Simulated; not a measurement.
# Ag3Bi3Se6, a composed functional: a self-consistent calculation at fixed positions

Program: an electronic-structure code (development build), plane waves with its own PAW datasets. The cell is a crystal's, with a point defect. It was generated, and needn't be a real material.

## Input

Lengths are in Å, energies in eV and positions fractional. Keys for the starting density, mixing and convergence are left out.

```yaml
crystal:
  lattice:
    - [4.181606, -0.006572, 0.018819]
    - [-2.096494, 3.633362, -0.024694]
    - [0.088557, -0.08305, 19.680657]
  atoms:
    - { symbol: Ag, position: [0.056869, 0.988443, 0.998778] }
    - { symbol: Bi, position: [0.958691, 0.998769, 0.499467] }
    - { symbol: Se, position: [0.334429, 0.684406, 0.670487] }
    - { symbol: Ag, position: [0.621444, 0.317249, 0.332232] }
    - { symbol: Bi, position: [0.383214, 0.693421, 0.159277] }
    - { symbol: Bi, position: [0.668395, 0.354511, 0.853275] }
    - { symbol: Se, position: [0.997825, 0.946674, 0.238258] }
    - { symbol: Se, position: [0.082109, 0.982383, 0.744649] }
    - { symbol: Se, position: [0.328629, 0.732525, 0.929629] }
    - { symbol: Se, position: [0.724382, 0.317134, 0.08047] }
    - { symbol: Ag, position: [0.369165, 0.669776, 0.418364] }
    - { symbol: Se, position: [0.688388, 0.303913, 0.585801] }
kpoints:
  mp_grid: { grid: [5, 5, 1], shift: [0.5, 0.5, 0.0] }
magnetization:
  spin_polarized: false
scf:
  occupations: { method: fermi_dirac }
  lower_state_search: "off"
hamiltonian:
  pseudopotentials: { kind: paw }
  xc: { exchange: { rpw86: 0.27, b88: 0.73 }, correlation: lyp }
basis:
  ecutwfc: 420
```

## Result

- Free energy: -93064.6043 eV per cell, -7755.3837 eV per atom (its zero depends on the PAW datasets)
- Energy extrapolated to zero smearing: -93064.5403 eV per cell
- Valence electrons: 198
- k-points at the start of the run: 13
- Spin: not polarised

Electrons near each atom are the smooth valence density's integral over a sphere (radii in Å: Ag 1.40, Bi 1.40, Se 1.40). The spheres may overlap, only waves up to 11 Å⁻¹ are summed, and the values aren't ionic charges.

| Atom | Electrons |
|---|---|
| Ag 1 | 18.10 |
| Bi 2 | 12.85 |
| Se 3 | 14.83 |
| Ag 4 | 17.90 |
| Bi 5 | 12.77 |
| Bi 6 | 12.75 |
| Se 7 | 15.04 |
| Se 8 | 14.90 |
| Se 9 | 15.22 |
| Se 10 | 15.08 |
| Ag 11 | 18.08 |
| Se 12 | 14.92 |

Long-wave Fourier components of the smooth valence density, as the integral over the cell of the density times exp(-iG·r), in electrons:

| h k l | d, Å | Re | Im |
|---|---|---|---|
| 0 0 1 | 19.680 | 2.86 | -4.98 |
| 0 0 2 | 9.840 | 9.01 | 1.51 |
| 0 0 3 | 6.560 | 14.5 | -0.95 |
| 0 0 4 | 4.920 | 0.07 | 11.4 |
| 0 0 5 | 3.936 | -0.34 | 3.40 |
| 0 1 0 | 3.630 | 10.2 | 7.85 |
| 1 -1 0 | 3.628 | -9.19 | -12.5 |
| 1 0 0 | 3.619 | -4.82 | -4.92 |
| 1 -1 1 | 3.576 | 1.52 | -16.8 |
| 0 1 -1 | 3.575 | 12.8 | -0.05 |
| 0 1 1 | 3.564 | 5.38 | 5.50 |
| 1 0 1 | 3.561 | 23.2 | -0.17 |
| 1 -1 -1 | 3.561 | -1.94 | -5.70 |
| 1 0 -1 | 3.557 | 0.12 | -10.2 |

This state isn't known to be the ground state.
